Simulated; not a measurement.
# Tb2Ta4, r2SCANh: a self-consistent calculation at fixed positions

Program: an electronic-structure code (development build), plane waves with its own PAW datasets. The cell is a known structure type with other elements put in, at an estimated volume. It was generated, and needn't be a real material.

## Input

Lengths are in Å, energies in eV and positions fractional. Keys for the starting density, mixing and convergence are left out.

```yaml
crystal:
  lattice:
    - [0.0, 3.85919, 3.85919]
    - [3.85919, 0.0, 3.85919]
    - [3.85919, 3.85919, 0.0]
  atoms:
    - { symbol: Tb, position: [0.0, 0.0, 0.0] }
    - { symbol: Tb, position: [0.25, 0.25, 0.25] }
    - { symbol: Ta, position: [0.625, 0.625, 0.625] }
    - { symbol: Ta, position: [0.125, 0.625, 0.625] }
    - { symbol: Ta, position: [0.625, 0.625, 0.125] }
    - { symbol: Ta, position: [0.625, 0.125, 0.625] }
kpoints:
  mp_grid: { grid: [2, 2, 2], shift: [0, 0, 0] }
magnetization:
  spin_polarized: false
scf:
  occupations: { method: fermi_dirac }
hamiltonian:
  pseudopotentials: { kind: paw }
  xc: r2scanh
basis:
  ecutwfc: 500
```

## Result

The hybrid ran on the mesh above. Its free energy and density were then corrected to a 4×4×4 mesh, by adding the change that an r2SCAN run showed between the two meshes.

- Free energy: -59665.7881 eV per cell, -9944.2980 eV per atom (its zero depends on the PAW datasets)
- Valence electrons: 90
- Spin: not polarised

Electrons near each atom are the smooth valence density's integral over a sphere (radii in Å: Tb 1.40, Ta 1.40). The spheres may overlap, only waves up to 11 Å⁻¹ are summed, and the values aren't ionic charges.

| Atom | Electrons |
|---|---|
| Tb 1 | 17.01 |
| Tb 2 | 17.01 |
| Ta 3 | 11.64 |
| Ta 4 | 11.64 |
| Ta 5 | 11.64 |
| Ta 6 | 11.64 |

Long-wave Fourier components of the smooth valence density, as its integral over the cell times exp(-iG·r), in electrons:

| h k l | d, Å | Re | Im |
|---|---|---|---|
| 0 0 1 | 4.456 | 1.40 | -1.40 |
| 0 1 0 | 4.456 | 1.40 | -1.40 |
| 1 0 0 | 4.456 | 1.40 | -1.40 |
| 1 1 1 | 4.456 | 1.40 | 1.40 |
| 0 1 -1 | 2.729 | 21.4 | 0.00 |
| 1 0 -1 | 2.729 | 21.4 | 0.00 |
| 1 1 2 | 2.729 | 21.4 | 0.00 |
| 1 2 1 | 2.729 | 21.4 | 0.00 |
| 1 -1 0 | 2.729 | 21.4 | 0.00 |
| 2 1 1 | 2.729 | 21.4 | 0.00 |
| 0 1 2 | 2.327 | 15.6 | 15.6 |
| 0 2 1 | 2.327 | 15.6 | 15.6 |
| 1 0 2 | 2.327 | 15.6 | 15.6 |
| 1 2 2 | 2.327 | 15.6 | -15.6 |

This state isn't known to be the ground state.
